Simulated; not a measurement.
# Li2BiYO6, PBE: a self-consistent calculation at fixed positions

Program: an electronic-structure code (development build), plane waves with its own PAW datasets. The cell is a known structure type with other elements put in, at an estimated volume. It was generated, and needn't be a real material.

## Input

Lengths are in Å, energies in eV and positions fractional. Keys for the starting density, mixing and convergence are left out.

```yaml
crystal:
  lattice:
    - [0.0, 3.824437, 3.824437]
    - [3.824437, 0.0, 3.824437]
    - [3.824437, 3.824437, 0.0]
  atoms:
    - { symbol: Li, position: [0.25, 0.25, 0.25] }
    - { symbol: Li, position: [0.75, 0.75, 0.75] }
    - { symbol: Bi, position: [0.0, 0.0, 0.0] }
    - { symbol: "Y", position: [0.5, 0.5, 0.5] }
    - { symbol: O, position: [0.754, 0.246, 0.246] }
    - { symbol: O, position: [0.246, 0.754, 0.246] }
    - { symbol: O, position: [0.246, 0.754, 0.754] }
    - { symbol: O, position: [0.754, 0.246, 0.754] }
    - { symbol: O, position: [0.246, 0.246, 0.754] }
    - { symbol: O, position: [0.754, 0.754, 0.246] }
kpoints:
  mp_grid: { grid: [4, 4, 4], shift: [0.0, 0.0, 0.0] }
magnetization:
  spin_polarized: false
scf:
  occupations: { method: fermi_dirac }
  lower_state_search: "off"
hamiltonian:
  pseudopotentials: { kind: paw }
  xc: pbe
basis:
  ecutwfc: 420
```

## Result

- Free energy: -20051.2967 eV per cell, -2005.1297 eV per atom (its zero depends on the PAW datasets)
- Energy extrapolated to zero smearing: -20051.1750 eV per cell
- Valence electrons: 68
- k-points at the start of the run: 8
- Spin: not polarised

Electrons near each atom are the smooth valence density's integral over a sphere (radii in Å: Li 1.40, Bi 1.40, Y 1.40, O 0.95). The spheres may overlap, only waves up to 11 Å⁻¹ are summed, and the values aren't ionic charges.

| Atom | Electrons |
|---|---|
| Li 1 | 2.33 |
| Li 2 | 2.33 |
| Bi 3 | 14.73 |
| Y 4 | 10.63 |
| O 5 | 5.84 |
| O 6 | 5.84 |
| O 7 | 5.84 |
| O 8 | 5.84 |
| O 9 | 5.84 |
| O 10 | 5.84 |

Long-wave Fourier components of the smooth valence density, as its integral over the cell times exp(-iG·r), in electrons:

| h k l | d, Å | Re | Im |
|---|---|---|---|
| 0 0 1 | 4.416 | 3.81 | 0.00 |
| 0 1 0 | 4.416 | 3.81 | 0.00 |
| 1 0 0 | 4.416 | 3.81 | 0.00 |
| 1 1 1 | 4.416 | 3.81 | 0.00 |
| 0 1 1 | 3.824 | 22.5 | 0.00 |
| 1 0 1 | 3.824 | 22.5 | 0.00 |
| 1 1 0 | 3.824 | 22.5 | 0.00 |
| 0 1 -1 | 2.704 | 6.61 | 0.00 |
| 1 0 -1 | 2.704 | 6.61 | 0.00 |
| 1 1 2 | 2.704 | 6.61 | 0.00 |
| 1 2 1 | 2.704 | 6.61 | 0.00 |
| 1 -1 0 | 2.704 | 6.61 | 0.00 |
| 2 1 1 | 2.704 | 6.61 | 0.00 |
| 0 1 2 | 2.306 | 1.72 | 0.00 |

This state isn't known to be the ground state.
